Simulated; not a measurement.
# TiSr2O3, a composed functional: a self-consistent calculation at fixed positions

Program: an electronic-structure code (development build), plane waves with its own PAW datasets. The cell is a known structure type with other elements put in, at an estimated volume. It was generated, and needn't be a real material.

## Input

Lengths are in Å, energies in eV and positions fractional. Keys for the starting density, mixing and convergence are left out.

```yaml
crystal:
  lattice:
    - [0.0, 3.954441, 0.0]
    - [3.509564, 0.0, 0.0]
    - [1.754782, 1.977221, -6.375944]
  atoms:
    - { symbol: Ti, position: [0.5, 0.0, 0.0], spin: 1.0 }
    - { symbol: Sr, position: [0.14752, 0.64752, 0.70496], spin: 0.0 }
    - { symbol: Sr, position: [0.85248, 0.35248, 0.29504], spin: 0.0 }
    - { symbol: O, position: [0.34021, 0.84021, 0.31958], spin: 0.0 }
    - { symbol: O, position: [0.65979, 0.15979, 0.68042], spin: 0.0 }
    - { symbol: O, position: [0.0, 0.0, 0.0], spin: 0.0 }
kpoints:
  mp_grid: { grid: [5, 5, 3], shift: [0, 0, 0] }
magnetization:
  spin_polarized: true
scf:
  occupations: { method: fermi_dirac }
hamiltonian:
  pseudopotentials: { kind: paw }
  xc:
    exchange: pbe
    correlation: pbe
    exx: { coeff: 0.416, omega: 0.313 }
total_charge: 1
basis:
  ecutwfc: 420
```

## Result

- Free energy: -11316.7977 eV per cell, -1886.1330 eV per atom (its zero depends on the PAW datasets)
- Energy extrapolated to zero smearing: -11316.7847 eV per cell
- Valence electrons: 49
- k-points at the start of the run: 38
- Spin: collinear
- Total spin moment of the cell: about 0.2 μB

Electrons near each atom are the smooth valence density's integral over a sphere (radii in Å: Ti 1.40, Sr 1.40, O 0.95). The spheres may overlap, only waves up to 11 Å⁻¹ are summed, and the values aren't ionic charges. The spin moments are the program's own, from other spheres that don't overlap.

| Atom | Electrons | Spin moment, μB |
|---|---|---|
| Ti 1 | 11.10 | 0.10 |
| Sr 2 | 8.07 | 0.00 |
| Sr 3 | 8.07 | 0.00 |
| O 4 | 5.67 | 0.00 |
| O 5 | 5.67 | 0.00 |
| O 6 | 5.78 | -0.01 |

Long-wave Fourier components of the smooth valence density, as its integral over the cell times exp(-iG·r), in electrons:

| h k l | d, Å | Re | Im |
|---|---|---|---|
| 0 0 1 | 6.376 | 6.58 | 0.00 |
| 1 0 0 | 3.777 | -1.61 | 0.00 |
| 1 0 1 | 3.777 | -1.61 | 0.00 |
| 0 1 0 | 3.384 | 11.5 | 0.00 |
| 0 1 1 | 3.384 | 11.5 | 0.00 |
| 0 0 2 | 3.188 | -2.63 | 0.00 |
| 1 0 2 | 2.895 | -1.88 | 0.00 |
| 1 0 -1 | 2.895 | -1.88 | 0.00 |
| 0 1 2 | 2.706 | 9.96 | 0.00 |
| 0 1 -1 | 2.706 | 9.96 | 0.00 |
| 1 1 1 | 2.625 | -18.3 | 0.00 |
| 1 -1 0 | 2.625 | -18.3 | 0.00 |
| 1 1 0 | 2.427 | 3.18 | 0.00 |
| 1 1 2 | 2.427 | 3.18 | 0.00 |

This state isn't known to be the ground state.
